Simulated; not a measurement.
# BiNaF6, PBEsol with spin-orbit coupling: a self-consistent calculation at fixed positions

Program: an electronic-structure code (development build), plane waves with its own PAW datasets. The cell is strained, with displaced atoms. It was generated, and needn't be a real material.

## Input

Lengths are in Å, energies in eV and positions fractional. Keys for the starting density, mixing and convergence are left out.

```yaml
crystal:
  lattice:
    - [5.469078, -0.000637, -0.000354]
    - [-2.735091, 4.737769, -0.000617]
    - [4.0e-05, -3.159144, 5.05795]
  atoms:
    - { symbol: Bi, position: [0.030084, 0.073321, 0.019921] }
    - { symbol: Na, position: [0.534509, 0.949546, 0.507512] }
    - { symbol: F, position: [0.388687, 0.260691, 0.208213] }
    - { symbol: F, position: [0.9984, 0.393951, 0.19384] }
    - { symbol: F, position: [0.818469, 0.810158, 0.227117] }
    - { symbol: F, position: [0.581536, 0.789288, 0.78598] }
    - { symbol: F, position: [0.999584, 0.583092, 0.744439] }
    - { symbol: F, position: [0.120155, 0.110426, 0.710607] }
kpoints:
  mp_grid: { grid: [4, 5, 4], shift: [0.5, 0.0, 0.0] }
magnetization:
  noncollinear: true
  spin_orbit: true
scf:
  occupations: { method: fermi_dirac }
hamiltonian:
  pseudopotentials: { kind: paw_fr }
  xc: pbesol
basis:
  ecutwfc: 420
```

## Result

- Free energy: -18557.3072 eV per cell, -2319.6634 eV per atom (its zero depends on the PAW datasets)
- Energy extrapolated to zero smearing: -18557.3072 eV per cell
- Valence electrons: 66
- k-points at the start of the run: 40
- Spin: spinor wavefunctions, with every site's spin moment under 0.01 μB

Electrons near each atom are the smooth valence density's integral over a sphere (radii in Å: Bi 1.40, Na 1.40, F 0.96). The spheres may overlap, only waves up to 11 Å⁻¹ are summed, and the values aren't ionic charges.

| Atom | Electrons |
|---|---|
| Bi 1 | 14.26 |
| Na 2 | 8.17 |
| F 3 | 6.83 |
| F 4 | 6.94 |
| F 5 | 6.62 |
| F 6 | 6.64 |
| F 7 | 6.58 |
| F 8 | 6.68 |

Long-wave Fourier components of the smooth valence density, as the integral over the cell of the density times exp(-iG·r), in electrons:

| h k l | d, Å | Re | Im |
|---|---|---|---|
| 0 0 1 | 5.057 | 7.87 | -0.45 |
| 0 1 -1 | 4.523 | 9.95 | -9.41 |
| 1 -1 0 | 4.522 | 12.0 | 8.15 |
| 1 0 0 | 4.521 | 12.6 | 0.32 |
| 1 -1 1 | 4.018 | 11.7 | -4.46 |
| 1 0 -1 | 4.018 | 12.7 | -1.87 |
| 0 1 0 | 4.018 | 13.6 | -0.98 |
| 0 1 -2 | 2.961 | 22.2 | -2.23 |
| 1 -1 -1 | 2.961 | 15.3 | 4.34 |
| 1 0 1 | 2.960 | 15.1 | -1.47 |
| 1 -2 1 | 2.735 | -1.84 | 2.09 |
| 1 1 -1 | 2.735 | -1.84 | -4.71 |
| 2 -1 0 | 2.735 | 0.22 | -5.65 |
| 1 0 -2 | 2.555 | -3.48 | 6.21 |

This state isn't known to be the ground state.
